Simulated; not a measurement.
# Cs2Cr2I6, PBE: a self-consistent calculation at fixed positions

Program: an electronic-structure code (development build), plane waves with its own PAW datasets. The cell is a known structure type with other elements put in, then strained and with its atoms displaced. It was generated, and needn't be a real material.

## Input

Lengths are in Å, energies in eV and positions fractional. Keys for the starting density, mixing and convergence are left out.

```yaml
crystal:
  lattice:
    - [4.003759, 7.018079, 0.100386]
    - [-3.731003, 6.860603, 0.029822]
    - [0.060528, 0.064483, 6.830074]
  atoms:
    - { symbol: Cs, position: [0.310092, 0.309276, 0.759841] }
    - { symbol: Cs, position: [0.633593, 0.649619, 0.257633] }
    - { symbol: Cr, position: [0.979934, 0.987432, 0.995149] }
    - { symbol: Cr, position: [0.996201, 0.997311, 0.487469] }
    - { symbol: I, position: [0.201178, 0.609353, 0.259822] }
    - { symbol: I, position: [0.288452, 0.834601, 0.739698] }
    - { symbol: I, position: [0.151095, 0.17804, 0.283803] }
    - { symbol: I, position: [0.883865, 0.312092, 0.757662] }
    - { symbol: I, position: [0.671106, 0.166859, 0.263744] }
    - { symbol: I, position: [0.817568, 0.858497, 0.784468] }
kpoints:
  mp_grid: { grid: [3, 3, 3], shift: [0.0, 0.0, 0.5] }
magnetization:
  spin_polarized: false
scf:
  occupations: { method: fermi_dirac }
  lower_state_search: "off"
hamiltonian:
  pseudopotentials: { kind: paw }
  xc: pbe
basis:
  ecutwfc: 420
```

## Result

- Free energy: -63178.3012 eV per cell, -6317.8301 eV per atom (its zero depends on the PAW datasets)
- Energy extrapolated to zero smearing: -63178.0453 eV per cell
- Valence electrons: 148
- k-points at the start of the run: 14
- Spin: not polarised

Electrons near each atom are the smooth valence density's integral over a sphere (radii in Å: Cs 1.40, Cr 1.40, I 1.40). The spheres may overlap, only waves up to 11 Å⁻¹ are summed, and the values aren't ionic charges.

| Atom | Electrons |
|---|---|
| Cs 1 | 6.70 |
| Cs 2 | 6.69 |
| Cr 3 | 13.11 |
| Cr 4 | 13.07 |
| I 5 | 15.10 |
| I 6 | 15.17 |
| I 7 | 15.13 |
| I 8 | 15.15 |
| I 9 | 15.14 |
| I 10 | 15.17 |

Long-wave Fourier components of the smooth valence density, as its integral over the cell times exp(-iG·r), in electrons:

| h k l | d, Å | Re | Im |
|---|---|---|---|
| 1 1 0 | 6.934 | 34.2 | 3.39 |
| 1 0 0 | 6.869 | 38.4 | -3.70 |
| 0 0 1 | 6.828 | -2.31 | -0.63 |
| 0 1 0 | 6.640 | 32.6 | -5.97 |
| 1 1 1 | 4.910 | 11.9 | 4.76 |
| 1 0 1 | 4.903 | -9.99 | 14.9 |
| 1 1 -1 | 4.822 | -15.2 | 6.81 |
| 1 0 -1 | 4.784 | 11.0 | -1.27 |
| 0 1 -1 | 4.775 | 14.8 | -4.52 |
| 0 1 1 | 4.746 | -14.8 | 12.8 |
| 2 1 0 | 4.039 | 4.93 | -6.15 |
| 1 2 0 | 3.900 | 6.03 | 8.19 |
| 1 -1 0 | 3.865 | 9.00 | 15.0 |
| 2 1 1 | 3.515 | 11.5 | 2.95 |

This state isn't known to be the ground state.
